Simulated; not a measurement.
# WNi, a composed functional: a self-consistent calculation at fixed positions

Program: an electronic-structure code (development build), plane waves with its own PAW datasets. The cell is a known structure type with other elements put in, at an estimated volume. It was generated, and needn't be a real material.

## Input

Lengths are in Å, energies in eV and positions fractional. Keys for the starting density, mixing and convergence are left out.

```yaml
crystal:
  lattice:
    - [2.97626, 0.0, 0.0]
    - [0.0, 2.97626, 0.0]
    - [0.0, 0.0, 2.97626]
  atoms:
    - { symbol: W, position: [0.0, 0.0, 0.0], spin: 1.0 }
    - { symbol: Ni, position: [0.5, 0.5, 0.5], spin: 2.0 }
kpoints:
  mp_grid: { grid: [4, 4, 4], shift: [0, 0, 0] }
magnetization:
  spin_polarized: true
scf:
  occupations: { method: fermi_dirac }
  lower_state_search: full
hamiltonian:
  pseudopotentials: { kind: paw }
  xc: { exchange: pbesol, correlation: pbesol, exx: { coeff: 0.176 } }
basis:
  ecutwfc: 420
```

## Result

The hybrid ran on the mesh above. Its free energy and density were then corrected to a 6×6×6 mesh, by adding the change that a PBEsol run showed between the two meshes.

- Free energy: -16090.2634 eV per cell, -8045.1317 eV per atom (its zero depends on the PAW datasets)
- Valence electrons: 32
- Spin: collinear
- Total spin moment of the cell: about 0.4 μB

Electrons near each atom are the smooth valence density's integral over a sphere (radii in Å: W 1.40, Ni 1.38). The spheres may overlap, only waves up to 11 Å⁻¹ are summed, and the values aren't ionic charges. The spin moments are the program's own, from other spheres that don't overlap.

| Atom | Electrons | Spin moment, μB |
|---|---|---|
| W 1 | 12.58 | 0.11 |
| Ni 2 | 18.33 | 0.22 |

Long-wave Fourier components of the smooth valence density, as the integral over the cell of the density times exp(-iG·r), in electrons:

| h k l | d, Å | Re | Im |
|---|---|---|---|
| 0 0 1 | 2.976 | -6.39 | 0.00 |
| 0 1 0 | 2.976 | -6.39 | 0.00 |
| 1 0 0 | 2.976 | -6.39 | 0.00 |
| 0 1 1 | 2.104 | 15.1 | 0.00 |
| 0 1 -1 | 2.104 | 15.1 | 0.00 |
| 1 0 1 | 2.104 | 15.1 | 0.00 |
| 1 0 -1 | 2.104 | 15.1 | 0.00 |
| 1 1 0 | 2.104 | 15.1 | 0.00 |
| 1 -1 0 | 2.104 | 15.1 | 0.00 |
| 1 1 1 | 1.718 | -6.33 | 0.00 |
| 1 1 -1 | 1.718 | -6.33 | 0.00 |
| 1 -1 1 | 1.718 | -6.33 | 0.00 |
| 1 -1 -1 | 1.718 | -6.33 | 0.00 |
| 0 0 2 | 1.488 | 9.55 | 0.00 |

This state isn't known to be the ground state. The atoms' spin moments are those before the correction to the finer mesh.
